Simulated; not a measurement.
# Ti2Ge2Sm2, a composed functional: a self-consistent calculation at fixed positions

Program: an electronic-structure code (development build), plane waves with its own PAW datasets. The cell is strained, with displaced atoms. It was generated, and needn't be a real material.

## Input

Lengths are in Å, energies in eV and positions fractional. Keys for the starting density, mixing and convergence are left out.

```yaml
crystal:
  lattice:
    - [0.00964, 4.360688, 0.17146]
    - [4.047092, 0.00964, 0.081765]
    - [1.872995, 1.859353, -7.866704]
  atoms:
    - { symbol: Ti, position: [0.507886, 0.988346, 0.001844] }
    - { symbol: Ti, position: [0.975878, 0.50624, 0.000686] }
    - { symbol: Ge, position: [0.157778, 0.150387, 0.724123] }
    - { symbol: Ge, position: [0.870704, 0.852466, 0.27367] }
    - { symbol: Sm, position: [0.339498, 0.306306, 0.366234] }
    - { symbol: Sm, position: [0.669939, 0.680873, 0.63231] }
kpoints:
  mp_grid: { grid: [4, 5, 3], shift: [0.5, 0.0, 0.0] }
magnetization:
  spin_polarized: false
scf:
  occupations: { method: fermi_dirac }
  lower_state_search: "off"
hamiltonian:
  pseudopotentials: { kind: paw }
  xc:
    exchange: { pbe: { weight: 1.0, kappa: 0.608, mu: 0.1045 } }
    correlation: pbe
basis:
  ecutwfc: 420
```

## Result

- Free energy: -29610.4310 eV per cell, -4935.0718 eV per atom (its zero depends on the PAW datasets)
- Energy extrapolated to zero smearing: -29609.5782 eV per cell
- Valence electrons: 84
- k-points at the start of the run: 30
- Spin: not polarised

Electrons near each atom are the smooth valence density's integral over a sphere (radii in Å: Ti 1.40, Ge 1.40, Sm 1.40). The spheres may overlap, only waves up to 11 Å⁻¹ are summed, and the values aren't ionic charges.

| Atom | Electrons |
|---|---|
| Ti 1 | 10.59 |
| Ti 2 | 10.61 |
| Ge 3 | 12.96 |
| Ge 4 | 12.97 |
| Sm 5 | 13.72 |
| Sm 6 | 13.72 |

Long-wave Fourier components of the smooth valence density, as its integral over the cell times exp(-iG·r), in electrons:

| h k l | d, Å | Re | Im |
|---|---|---|---|
| 0 0 1 | 7.970 | -1.33 | -0.29 |
| 1 0 0 | 4.284 | 2.47 | 0.92 |
| 1 0 1 | 4.114 | 8.52 | 0.78 |
| 0 0 2 | 3.985 | -5.92 | -0.60 |
| 0 1 0 | 3.958 | 4.80 | 0.54 |
| 0 1 1 | 3.884 | 6.31 | 0.48 |
| 1 0 -1 | 3.506 | 0.93 | 2.71 |
| 0 1 -1 | 3.281 | -0.53 | 1.86 |
| 1 0 2 | 3.241 | -0.01 | 2.60 |
| 0 1 2 | 3.159 | 1.10 | 1.53 |
| 1 1 1 | 2.965 | 21.8 | -2.35 |
| 1 -1 0 | 2.959 | 21.9 | -3.20 |
| 1 1 0 | 2.858 | -28.6 | -0.54 |
| 1 -1 -1 | 2.797 | -24.6 | 0.30 |

This state isn't known to be the ground state.
